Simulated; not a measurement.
# Pb2CoTeO6, PBE: a self-consistent calculation at fixed positions

Program: an electronic-structure code (development build), plane waves with its own PAW datasets. The cell is strained, with displaced atoms. It was generated, and needn't be a real material.

## Input

Lengths are in Å, energies in eV and positions fractional. Keys for the starting density, mixing and convergence are left out.

```yaml
crystal:
  lattice:
    - [-2.812043, 2.824098, 4.047027]
    - [2.975305, -2.789355, 4.137931]
    - [2.800101, 2.777413, -4.022452]
  atoms:
    - { symbol: Pb, position: [0.218687, 0.77406, 0.449972] }
    - { symbol: Pb, position: [0.776424, 0.241706, 0.456082] }
    - { symbol: Co, position: [0.027682, 0.998889, 0.022669] }
    - { symbol: Te, position: [0.522206, 0.51262, 0.0435] }
    - { symbol: O, position: [0.254692, 0.247977, 0.514582] }
    - { symbol: O, position: [0.270653, 0.748698, 0.998767] }
    - { symbol: O, position: [0.691943, 0.707254, 0.474333] }
    - { symbol: O, position: [0.755508, 0.26691, 0.992395] }
    - { symbol: O, position: [0.260619, 0.233083, 0.020185] }
    - { symbol: O, position: [0.715138, 0.779795, 0.98497] }
kpoints:
  mp_grid: { grid: [4, 4, 5], shift: [0.0, 0.5, 0.0] }
magnetization:
  spin_polarized: false
scf:
  occupations: { method: fermi_dirac, width: 0.0153 }
  lower_state_search: "off"
hamiltonian:
  pseudopotentials: { kind: paw }
  xc: pbe
basis:
  ecutwfc: 420
```

## Result

- Free energy: -39315.9336 eV per cell, -3931.5934 eV per atom (its zero depends on the PAW datasets)
- Energy extrapolated to zero smearing: -39315.9299 eV per cell
- Valence electrons: 97
- k-points at the start of the run: 40
- Spin: not polarised

Electrons near each atom are the smooth valence density's integral over a sphere (radii in Å: Pb 1.40, Co 1.39, Te 1.40, O 0.95). The spheres may overlap, only waves up to 11 Å⁻¹ are summed, and the values aren't ionic charges.

| Atom | Electrons |
|---|---|
| Pb 1 | 11.79 |
| Pb 2 | 11.82 |
| Co 3 | 16.83 |
| Te 4 | 15.06 |
| O 5 | 5.62 |
| O 6 | 5.68 |
| O 7 | 5.82 |
| O 8 | 5.66 |
| O 9 | 5.63 |
| O 10 | 5.59 |

Long-wave Fourier components of the smooth valence density, as its integral over the cell times exp(-iG·r), in electrons:

| h k l | d, Å | Re | Im |
|---|---|---|---|
| 0 1 0 | 4.807 | 4.20 | 0.67 |
| 1 0 0 | 4.641 | 2.01 | -1.27 |
| 1 0 -1 | 4.630 | -0.43 | -1.04 |
| 0 1 -1 | 4.603 | 2.22 | 0.74 |
| 1 1 -1 | 4.090 | 17.0 | 6.97 |
| 1 -1 0 | 4.029 | 16.7 | -2.63 |
| 0 0 1 | 4.011 | 16.9 | -10.7 |
| 1 1 0 | 2.914 | 27.2 | -8.49 |
| 0 2 -1 | 2.902 | 25.6 | 1.35 |
| 1 -1 -1 | 2.886 | 25.4 | 0.02 |
| 2 0 -1 | 2.840 | 24.5 | -3.24 |
| 1 1 -2 | 2.816 | 23.2 | -8.04 |
| 1 -1 1 | 2.801 | 22.8 | -1.75 |
| 1 2 -1 | 2.504 | -1.94 | -0.63 |

This state isn't known to be the ground state.
